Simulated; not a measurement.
# Se4Tl2Ga2, PBE: a self-consistent calculation at fixed positions

Program: an electronic-structure code (development build), plane waves with its own PAW datasets. The cell is a known structure type with other elements put in, at an estimated volume. It was generated, and needn't be a real material.

## Input

Lengths are in Å, energies in eV and positions fractional. Keys for the starting density, mixing and convergence are left out.

```yaml
crystal:
  lattice:
    - [3.251965, 5.632564, 0.0]
    - [-3.251965, 5.632564, 0.0]
    - [-3.251965, 1.877517, 5.588602]
  atoms:
    - { symbol: Se, position: [0.5, 0.5, 0.0] }
    - { symbol: Se, position: [0.0, 0.5, 0.0] }
    - { symbol: Se, position: [0.5, 0.0, 0.0] }
    - { symbol: Se, position: [0.5, 0.0, 0.5] }
    - { symbol: Tl, position: [0.123, 0.754, 0.369] }
    - { symbol: Tl, position: [0.877, 0.246, 0.631] }
    - { symbol: Ga, position: [0.381, 0.238, 0.143] }
    - { symbol: Ga, position: [0.619, 0.762, 0.857] }
kpoints:
  mp_grid: { grid: [4, 4, 3], shift: [0.0, 0.0, 0.0] }
magnetization:
  spin_polarized: false
scf:
  occupations: { method: fermi_dirac, width: 0.0172 }
  lower_state_search: "off"
hamiltonian:
  pseudopotentials: { kind: paw }
  xc: pbe
basis:
  ecutwfc: 420
```

## Result

- Free energy: -52322.4770 eV per cell, -6540.3096 eV per atom (its zero depends on the PAW datasets)
- Energy extrapolated to zero smearing: -52322.4764 eV per cell
- Valence electrons: 116
- k-points at the start of the run: 17
- Spin: not polarised

Electrons near each atom are the smooth valence density's integral over a sphere (radii in Å: Se 1.40, Tl 1.40, Ga 1.40). The spheres may overlap, only waves up to 11 Å⁻¹ are summed, and the values aren't ionic charges.

| Atom | Electrons |
|---|---|
| Se 1 | 15.75 |
| Se 2 | 15.75 |
| Se 3 | 15.75 |
| Se 4 | 15.84 |
| Tl 5 | 11.05 |
| Tl 6 | 11.05 |
| Ga 7 | 13.95 |
| Ga 8 | 13.95 |

Long-wave Fourier components of the smooth valence density, as its integral over the cell times exp(-iG·r), in electrons:

| h k l | d, Å | Re | Im |
|---|---|---|---|
| 0 0 1 | 5.589 | 28.5 | 0.00 |
| 0 1 1 | 5.339 | -30.0 | 0.00 |
| 1 0 0 | 5.339 | -30.0 | 0.00 |
| 1 1 0 | 5.339 | -30.0 | 0.00 |
| 1 0 -1 | 4.675 | 2.06 | 0.00 |
| 0 1 0 | 4.675 | 2.06 | 0.00 |
| 1 1 1 | 4.675 | 2.06 | 0.00 |
| 0 1 2 | 3.363 | -34.1 | 0.00 |
| 1 1 -1 | 3.363 | -34.1 | 0.00 |
| 1 0 1 | 3.363 | -34.1 | 0.00 |
| 1 2 1 | 3.252 | 33.6 | 0.00 |
| 1 -1 -1 | 3.252 | 33.6 | 0.00 |
| 2 1 0 | 3.252 | 33.6 | 0.00 |
| 1 0 -2 | 2.881 | -16.7 | 0.00 |

This state isn't known to be the ground state.
